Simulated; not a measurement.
# Pt4Br2, r2SCAN: a self-consistent calculation at fixed positions

Program: an electronic-structure code (development build), plane waves with its own PAW datasets. The cell is a known structure type with other elements put in, at an estimated volume. It was generated, and needn't be a real material.

## Input

Lengths are in Å, energies in eV and positions fractional. Keys for the starting density, mixing and convergence are left out.

```yaml
crystal:
  lattice:
    - [0.0, 3.866763, 3.866763]
    - [3.866763, 0.0, 3.866763]
    - [3.866763, 3.866763, 0.0]
  atoms:
    - { symbol: Pt, position: [0.625, 0.625, 0.625] }
    - { symbol: Pt, position: [0.125, 0.625, 0.625] }
    - { symbol: Pt, position: [0.625, 0.625, 0.125] }
    - { symbol: Pt, position: [0.625, 0.125, 0.625] }
    - { symbol: Br, position: [0.0, 0.0, 0.0] }
    - { symbol: Br, position: [0.25, 0.25, 0.25] }
kpoints:
  mp_grid: { grid: [4, 4, 4], shift: [0.0, 0.0, 0.0] }
magnetization:
  spin_polarized: false
scf:
  occupations: { method: cold, width: 0.1097 }
  lower_state_search: "off"
hamiltonian:
  pseudopotentials: { kind: paw }
  xc: r2scan
basis:
  ecutwfc: 500
```

## Result

- Free energy: -55728.0401 eV per cell, -9288.0067 eV per atom (its zero depends on the PAW datasets)
- Energy extrapolated to zero smearing: -55728.0407 eV per cell
- Valence electrons: 86
- k-points at the start of the run: 8
- Spin: not polarised

Electrons near each atom are the smooth valence density's integral over a sphere (radii in Å: Pt 1.40, Br 1.40). The spheres may overlap, only waves up to 11 Å⁻¹ are summed, and the values aren't ionic charges.

| Atom | Electrons |
|---|---|
| Pt 1 | 16.87 |
| Pt 2 | 16.87 |
| Pt 3 | 16.87 |
| Pt 4 | 16.87 |
| Br 5 | 5.94 |
| Br 6 | 5.94 |

Long-wave Fourier components of the smooth valence density, as its integral over the cell times exp(-iG·r), in electrons:

| h k l | d, Å | Re | Im |
|---|---|---|---|
| 0 1 0 | 4.465 | -15.3 | 15.3 |
| 1 0 0 | 4.465 | -15.3 | 15.3 |
| 0 0 1 | 4.465 | -15.3 | 15.3 |
| 1 1 1 | 4.465 | -15.3 | -15.3 |
| 1 -1 0 | 2.734 | 4.63 | 0.00 |
| 0 1 -1 | 2.734 | 4.63 | 0.00 |
| 1 0 -1 | 2.734 | 4.63 | 0.00 |
| 1 1 2 | 2.734 | 4.63 | 0.00 |
| 1 2 1 | 2.734 | 4.63 | 0.00 |
| 2 1 1 | 2.734 | 4.63 | 0.00 |
| 0 2 1 | 2.332 | 13.0 | 13.0 |
| 1 1 -1 | 2.332 | 13.0 | -13.0 |
| 1 2 0 | 2.332 | 13.0 | 13.0 |
| 1 -1 1 | 2.332 | 13.0 | -13.0 |

This state isn't known to be the ground state.
